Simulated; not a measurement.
# Pt8Y4, r2SCAN: a self-consistent calculation at fixed positions

Program: an electronic-structure code (development build), plane waves with its own PAW datasets. The cell is a slab in vacuum. It was generated, and needn't be a real material.

## Input

Lengths are in Å, energies in eV and positions fractional. Keys for the starting density, mixing and convergence are left out.

```yaml
crystal:
  lattice:
    - [5.407423, 0.0, 0.0]
    - [2.780792, 4.681445, 0.0]
    - [0.0, 0.0, 24.18283589]
  atoms:
    - { symbol: Pt, position: [0.962668, 0.90429, 0.45773976] }
    - { symbol: Pt, position: [0.223279, 0.177379, 0.64851103] }
    - { symbol: Pt, position: [0.873927, 0.395505, 0.47428064] }
    - { symbol: Pt, position: [0.240875, 0.725821, 0.64131983] }
    - { symbol: Pt, position: [0.394761, 0.847928, 0.47790686] }
    - { symbol: Pt, position: [0.630666, 0.29425, 0.64180315] }
    - { symbol: Pt, position: [0.734681, 0.800342, 0.37907181] }
    - { symbol: Pt, position: [0.05312, 0.091172, 0.56260644] }
    - { symbol: "Y", position: [0.097376, 0.083579, 0.35148897] }
    - { symbol: "Y", position: [0.364502, 0.370836, 0.53061117] }
    - { symbol: "Y", position: [0.427603, 0.375579, 0.39792196] }
    - { symbol: "Y", position: [0.744909, 0.694845, 0.58147174] }
kpoints:
  mp_grid: { grid: [4, 4, 1], shift: [0.0, 0.5, 0.0] }
magnetization:
  spin_polarized: false
scf:
  occupations: { method: fermi_dirac }
  lower_state_search: "off"
hamiltonian:
  pseudopotentials: { kind: paw }
  xc: r2scan
efield:
  axis: 3
  dipole_correction: true
  amplitude: -0.236
basis:
  ecutwfc: 500
```

## Result

- Free energy: -115736.0890 eV per cell, -9644.6741 eV per atom (its zero depends on the PAW datasets)
- Energy extrapolated to zero smearing: -115735.9607 eV per cell
- Valence electrons: 188
- k-points at the start of the run: 8
- Spin: not polarised

Electrons near each atom are the smooth valence density's integral over a sphere (radii in Å: Pt 1.40, Y 1.40). The spheres may overlap, only waves up to 11 Å⁻¹ are summed, and the values aren't ionic charges.

| Atom | Electrons |
|---|---|
| Pt 1 | 17.50 |
| Pt 2 | 17.20 |
| Pt 3 | 17.28 |
| Pt 4 | 17.44 |
| Pt 5 | 17.46 |
| Pt 6 | 17.32 |
| Pt 7 | 17.02 |
| Pt 8 | 17.40 |
| Y 9 | 8.76 |
| Y 10 | 8.93 |
| Y 11 | 8.90 |
| Y 12 | 8.89 |

Long-wave Fourier components of the smooth valence density, as its integral over the cell times exp(-iG·r), in electrons:

| h k l | d, Å | Re | Im |
|---|---|---|---|
| 0 0 1 | 24.183 | -150 | 18.9 |
| 0 0 2 | 12.091 | 64.1 | -19.4 |
| 0 0 3 | 8.061 | 12.2 | -0.47 |
| 0 0 4 | 6.046 | -36.4 | 25.0 |
| 0 0 5 | 4.837 | 11.1 | -35.5 |
| 1 1 0 | 4.716 | 16.4 | -20.0 |
| 0 1 0 | 4.681 | 18.9 | -2.85 |
| 1 0 0 | 4.649 | 12.4 | -9.17 |
| 1 1 1 | 4.629 | -9.96 | 33.5 |
| 1 1 -1 | 4.629 | -16.5 | 3.82 |
| 0 1 1 | 4.596 | 1.53 | -5.29 |
| 0 1 -1 | 4.596 | -31.4 | 4.37 |
| 1 0 1 | 4.566 | 6.81 | -0.01 |
| 1 0 -1 | 4.566 | -32.0 | 8.76 |

This state isn't known to be the ground state.
